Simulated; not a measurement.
# Cs2S4Ag6, r2SCAN: a self-consistent calculation at fixed positions

Program: an electronic-structure code (development build), plane waves with its own PAW datasets. The cell is strained, with displaced atoms. It was generated, and needn't be a real material.

## Input

Lengths are in Å, energies in eV and positions fractional. Keys for the starting density, mixing and convergence are left out.

```yaml
crystal:
  lattice:
    - [0.00127, 4.130048, -0.069454]
    - [7.706455, -2.06265, 0.157421]
    - [3.218325, 0.133773, -8.216421]
  atoms:
    - { symbol: Cs, position: [0.121259, 0.29357, 0.949349] }
    - { symbol: Cs, position: [0.862081, 0.741405, 0.041439] }
    - { symbol: S, position: [0.205534, 0.387241, 0.319283] }
    - { symbol: S, position: [0.786428, 0.61939, 0.669409] }
    - { symbol: Ag, position: [0.624359, 0.193784, 0.355715] }
    - { symbol: Ag, position: [0.388355, 0.799781, 0.634134] }
    - { symbol: Ag, position: [0.669242, 0.373512, 0.579888] }
    - { symbol: Ag, position: [0.272292, 0.61785, 0.436098] }
    - { symbol: Ag, position: [0.020184, 0.115026, 0.58996] }
    - { symbol: Ag, position: [0.913599, 0.893234, 0.392867] }
    - { symbol: S, position: [0.530022, 0.051983, 0.765994] }
    - { symbol: S, position: [0.515044, 0.943562, 0.240987] }
kpoints:
  mp_grid: { grid: [5, 3, 2], shift: [0.5, 0.0, 0.5] }
magnetization:
  spin_polarized: false
scf:
  occupations: { method: cold, width: 0.0116 }
  lower_state_search: "off"
hamiltonian:
  pseudopotentials: { kind: paw }
  xc: r2scan
basis:
  ecutwfc: 500
```

## Result

- Free energy: -60623.2583 eV per cell, -5051.9382 eV per atom (its zero depends on the PAW datasets)
- Energy extrapolated to zero smearing: -60623.2583 eV per cell
- Valence electrons: 156
- k-points at the start of the run: 15
- Spin: not polarised

Electrons near each atom are the smooth valence density's integral over a sphere (radii in Å: Cs 1.40, S 1.32, Ag 1.40). The spheres may overlap, only waves up to 11 Å⁻¹ are summed, and the values aren't ionic charges.

| Atom | Electrons |
|---|---|
| Cs 1 | 6.70 |
| Cs 2 | 6.70 |
| S 3 | 5.46 |
| S 4 | 5.54 |
| Ag 5 | 18.24 |
| Ag 6 | 18.25 |
| Ag 7 | 18.31 |
| Ag 8 | 18.29 |
| Ag 9 | 18.25 |
| Ag 10 | 18.37 |
| S 11 | 5.45 |
| S 12 | 5.59 |

Long-wave Fourier components of the smooth valence density, as the integral over the cell of the density times exp(-iG·r), in electrons:

| h k l | d, Å | Re | Im |
|---|---|---|---|
| 0 0 1 | 8.263 | -73.7 | -0.47 |
| 0 1 0 | 7.221 | 13.0 | -0.60 |
| 0 1 1 | 6.728 | -4.78 | -2.88 |
| 0 1 -1 | 4.685 | -3.07 | 3.30 |
| 0 1 2 | 4.291 | -9.63 | 3.99 |
| 0 0 2 | 4.132 | 18.4 | -0.67 |
| 1 -1 0 | 3.981 | -9.92 | 8.28 |
| 1 0 0 | 3.958 | -3.08 | 6.43 |
| 0 2 1 | 3.837 | 2.27 | 1.72 |
| 1 0 1 | 3.761 | 8.31 | -4.73 |
| 1 -1 -1 | 3.681 | 7.65 | -4.21 |
| 0 2 0 | 3.610 | -17.6 | 0.68 |
| 1 -1 1 | 3.499 | 9.34 | -4.96 |
| 1 0 -1 | 3.404 | -0.61 | 0.54 |

This state isn't known to be the ground state.
